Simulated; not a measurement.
# F6CdTi, PBE: a self-consistent calculation at fixed positions

Program: an electronic-structure code (development build), plane waves with its own PAW datasets. The cell is strained, with displaced atoms. It was generated, and needn't be a real material.

## Input

Lengths are in Å, energies in eV and positions fractional. Keys for the starting density, mixing and convergence are left out.

```yaml
crystal:
  lattice:
    - [5.47274, -0.01754, 0.06687]
    - [-2.75156, 4.757406, -0.031309]
    - [-2.682423, 1.593815, 4.56125]
  atoms:
    - { symbol: F, position: [0.451815, 0.987219, 0.208711] }
    - { symbol: F, position: [0.00187, 0.218653, 0.180167] }
    - { symbol: F, position: [0.746457, 0.626884, 0.190721] }
    - { symbol: F, position: [0.613918, 0.049873, 0.786866] }
    - { symbol: F, position: [0.961811, 0.809003, 0.826242] }
    - { symbol: F, position: [0.217738, 0.36794, 0.8129] }
    - { symbol: Cd, position: [0.022405, 0.024111, 0.018646] }
    - { symbol: Ti, position: [0.514442, 0.501521, 0.487449] }
kpoints:
  mp_grid: { grid: [4, 4, 4], shift: [0.0, 0.5, 0.0] }
magnetization:
  spin_polarized: false
scf:
  occupations: { method: fermi_dirac }
  lower_state_search: "off"
hamiltonian:
  pseudopotentials: { kind: paw }
  xc: pbe
basis:
  ecutwfc: 420
```

## Result

- Free energy: -15597.7689 eV per cell, -1949.7211 eV per atom (its zero depends on the PAW datasets)
- Energy extrapolated to zero smearing: -15597.6500 eV per cell
- Valence electrons: 74
- k-points at the start of the run: 32
- Spin: not polarised

Electrons near each atom are the smooth valence density's integral over a sphere (radii in Å: F 0.96, Cd 1.40, Ti 1.40). The spheres may overlap, only waves up to 11 Å⁻¹ are summed, and the values aren't ionic charges.

| Atom | Electrons |
|---|---|
| F 1 | 6.63 |
| F 2 | 6.77 |
| F 3 | 6.66 |
| F 4 | 6.66 |
| F 5 | 6.77 |
| F 6 | 6.81 |
| Cd 7 | 20.75 |
| Ti 8 | 10.02 |

Long-wave Fourier components of the smooth valence density, as the integral over the cell of the density times exp(-iG·r), in electrons:

| h k l | d, Å | Re | Im |
|---|---|---|---|
| 0 0 1 | 4.593 | 20.8 | -2.73 |
| 1 0 0 | 4.503 | 9.93 | 2.37 |
| 0 1 0 | 4.488 | 14.5 | -4.25 |
| 1 -1 -1 | 4.465 | 12.1 | 2.85 |
| 1 -1 0 | 3.952 | 24.8 | 2.31 |
| 0 1 1 | 3.912 | 24.3 | -3.04 |
| 1 0 -1 | 3.858 | 22.3 | -2.97 |
| 1 0 1 | 2.814 | 25.5 | -0.67 |
| 0 1 -1 | 2.787 | 20.4 | -2.03 |
| 1 -1 -2 | 2.762 | 19.5 | -2.11 |
| 1 -2 -1 | 2.748 | 4.02 | -0.81 |
| 2 -1 -1 | 2.736 | 5.73 | -2.54 |
| 1 1 0 | 2.732 | 4.69 | -2.80 |
| 1 -1 1 | 2.406 | 5.31 | 0.47 |

This state isn't known to be the ground state.
